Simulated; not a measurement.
# Te6Ge6, r2SCAN: a self-consistent calculation at fixed positions

Program: an electronic-structure code (development build), plane waves with its own PAW datasets. The cell is a known structure type with other elements put in, at an estimated volume. It was generated, and needn't be a real material.

## Input

Lengths are in Å, energies in eV and positions fractional. Keys for the starting density, mixing and convergence are left out.

```yaml
crystal:
  lattice:
    - [0.0, 4.074835, 0.0]
    - [8.697379, -2.037418, 0.0]
    - [-2.606565, 0.0, -10.121902]
  atoms:
    - { symbol: Te, position: [0.45971, 0.91942, 0.17264] }
    - { symbol: Te, position: [0.54029, 0.08058, 0.82736] }
    - { symbol: Te, position: [0.15659, 0.31318, 0.55126] }
    - { symbol: Te, position: [0.84341, 0.68682, 0.44874] }
    - { symbol: Ge, position: [0.75885, 0.5177, 0.1994] }
    - { symbol: Ge, position: [0.24115, 0.4823, 0.8006] }
    - { symbol: Ge, position: [0.43676, 0.87352, 0.4173] }
    - { symbol: Ge, position: [0.56324, 0.12648, 0.5827] }
    - { symbol: Te, position: [0.15828, 0.31656, 0.17774] }
    - { symbol: Te, position: [0.84172, 0.68344, 0.82226] }
    - { symbol: Ge, position: [0.86261, 0.72522, 0.0809] }
    - { symbol: Ge, position: [0.13739, 0.27478, 0.9191] }
kpoints:
  mp_grid: { grid: [5, 2, 2], shift: [0.0, 0.0, 0.0] }
magnetization:
  spin_polarized: false
scf:
  occupations: { method: methfessel_paxton, width: 0.0215 }
  lower_state_search: "off"
hamiltonian:
  pseudopotentials: { kind: paw }
  xc: r2scan
basis:
  ecutwfc: 500
```

## Result

- Free energy: -67783.2790 eV per cell, -5648.6066 eV per atom (its zero depends on the PAW datasets)
- Energy extrapolated to zero smearing: -67783.2790 eV per cell
- Valence electrons: 180
- k-points at the start of the run: 12
- Spin: not polarised

Electrons near each atom are the smooth valence density's integral over a sphere (radii in Å: Te 1.40, Ge 1.40). The spheres may overlap, only waves up to 11 Å⁻¹ are summed, and the values aren't ionic charges.

| Atom | Electrons |
|---|---|
| Te 1 | 14.14 |
| Te 2 | 14.14 |
| Te 3 | 14.15 |
| Te 4 | 14.15 |
| Ge 5 | 12.99 |
| Ge 6 | 12.99 |
| Ge 7 | 12.94 |
| Ge 8 | 12.94 |
| Te 9 | 14.16 |
| Te 10 | 14.16 |
| Ge 11 | 12.99 |
| Ge 12 | 12.99 |

Long-wave Fourier components of the smooth valence density, as the integral over the cell of the density times exp(-iG·r), in electrons:

| h k l | d, Å | Re | Im |
|---|---|---|---|
| 0 0 1 | 10.122 | 7.23 | 0.00 |
| 0 1 0 | 8.423 | -9.40 | 0.00 |
| 0 1 -1 | 7.452 | -31.4 | 0.00 |
| 0 1 1 | 5.802 | 10.7 | 0.00 |
| 0 0 2 | 5.061 | -4.38 | 0.00 |
| 0 1 -2 | 4.912 | 26.7 | 0.00 |
| 0 2 -1 | 4.286 | -28.4 | 0.00 |
| 0 2 0 | 4.211 | -19.9 | 0.00 |
| 1 0 0 | 3.961 | -1.74 | 0.00 |
| 1 -1 0 | 3.961 | -1.75 | 0.00 |
| 0 1 2 | 3.927 | -2.59 | 0.00 |
| 1 -1 1 | 3.764 | 5.03 | 0.00 |
| 1 0 -1 | 3.764 | 5.03 | 0.00 |
| 0 2 -2 | 3.726 | -48.4 | 0.00 |

This state isn't known to be the ground state.
